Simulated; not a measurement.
# As8Sn4Zn4, r2SCAN: a self-consistent calculation at fixed positions

Program: an electronic-structure code (development build), plane waves with its own PAW datasets. The cell is a slab in vacuum. It was generated, and needn't be a real material.

## Input

Lengths are in Å, energies in eV and positions fractional. Keys for the starting density, mixing and convergence are left out.

```yaml
crystal:
  lattice:
    - [5.932852, 0.0, 0.0]
    - [2.921971, 6.523643, 0.0]
    - [0.0, 0.0, 26.89312539]
  atoms:
    - { symbol: As, position: [0.775774, 0.003091, 0.41876942] }
    - { symbol: As, position: [0.505108, 0.443298, 0.61172812] }
    - { symbol: As, position: [0.088135, 0.399487, 0.3726326] }
    - { symbol: As, position: [0.911625, 0.811867, 0.57414295] }
    - { symbol: As, position: [0.362524, 0.750832, 0.31606591] }
    - { symbol: As, position: [0.136626, 0.248926, 0.51548444] }
    - { symbol: As, position: [0.42354, 0.627954, 0.47195168] }
    - { symbol: As, position: [0.254392, 0.029289, 0.66419818] }
    - { symbol: Sn, position: [0.333278, 0.309268, 0.44122561] }
    - { symbol: Sn, position: [0.177547, 0.729507, 0.63197304] }
    - { symbol: Sn, position: [0.061092, 0.900664, 0.49167396] }
    - { symbol: Sn, position: [0.85031, 0.345118, 0.6839341] }
    - { symbol: Zn, position: [0.903427, 0.093443, 0.34218569] }
    - { symbol: Zn, position: [0.77742, 0.500318, 0.53177295] }
    - { symbol: Zn, position: [0.643111, 0.681712, 0.39380331] }
    - { symbol: Zn, position: [0.464005, 0.12404, 0.58194993] }
kpoints:
  mp_grid: { grid: [4, 3, 1], shift: [0.0, 0.0, 0.0] }
magnetization:
  spin_polarized: false
scf:
  occupations: { method: gaussian, width: 0.0831 }
  lower_state_search: "off"
hamiltonian:
  pseudopotentials: { kind: paw }
  xc: r2scan
efield:
  axis: 3
  dipole_correction: true
basis:
  ecutwfc: 500
```

## Result

- Free energy: -76365.4957 eV per cell, -4772.8435 eV per atom (its zero depends on the PAW datasets)
- Energy extrapolated to zero smearing: -76365.4892 eV per cell
- Valence electrons: 224
- k-points at the start of the run: 7
- Spin: not polarised

Electrons near each atom are the smooth valence density's integral over a sphere (radii in Å: As 1.40, Sn 1.40, Zn 1.40). The spheres may overlap, only waves up to 11 Å⁻¹ are summed, and the values aren't ionic charges.

| Atom | Electrons |
|---|---|
| As 1 | 14.14 |
| As 2 | 14.33 |
| As 3 | 14.08 |
| As 4 | 14.51 |
| As 5 | 13.61 |
| As 6 | 14.35 |
| As 7 | 14.33 |
| As 8 | 14.05 |
| Sn 9 | 12.50 |
| Sn 10 | 12.83 |
| Sn 11 | 12.46 |
| Sn 12 | 12.11 |
| Zn 13 | 10.91 |
| Zn 14 | 11.28 |
| Zn 15 | 11.07 |
| Zn 16 | 11.09 |

Long-wave Fourier components of the smooth valence density, as its integral over the cell times exp(-iG·r), in electrons:

| h k l | d, Å | Re | Im |
|---|---|---|---|
| 0 0 1 | 26.893 | -171 | 4.39 |
| 0 0 2 | 13.447 | 57.7 | -4.36 |
| 0 0 3 | 8.964 | 26.8 | 0.27 |
| 0 0 4 | 6.723 | -37.3 | 3.69 |
| 0 1 0 | 6.524 | -2.50 | 1.02 |
| 0 1 1 | 6.340 | 14.5 | -1.44 |
| 0 1 -1 | 6.340 | -6.75 | 0.25 |
| 0 1 2 | 5.869 | -10.1 | -0.26 |
| 0 1 -2 | 5.869 | -2.30 | -0.26 |
| 1 0 0 | 5.415 | 9.66 | -18.8 |
| 1 1 0 | 5.387 | 21.3 | -12.2 |
| 0 0 5 | 5.379 | 3.05 | -4.40 |
| 1 0 1 | 5.308 | -2.32 | 13.7 |
| 1 0 -1 | 5.308 | -11.2 | 11.2 |

This state isn't known to be the ground state.
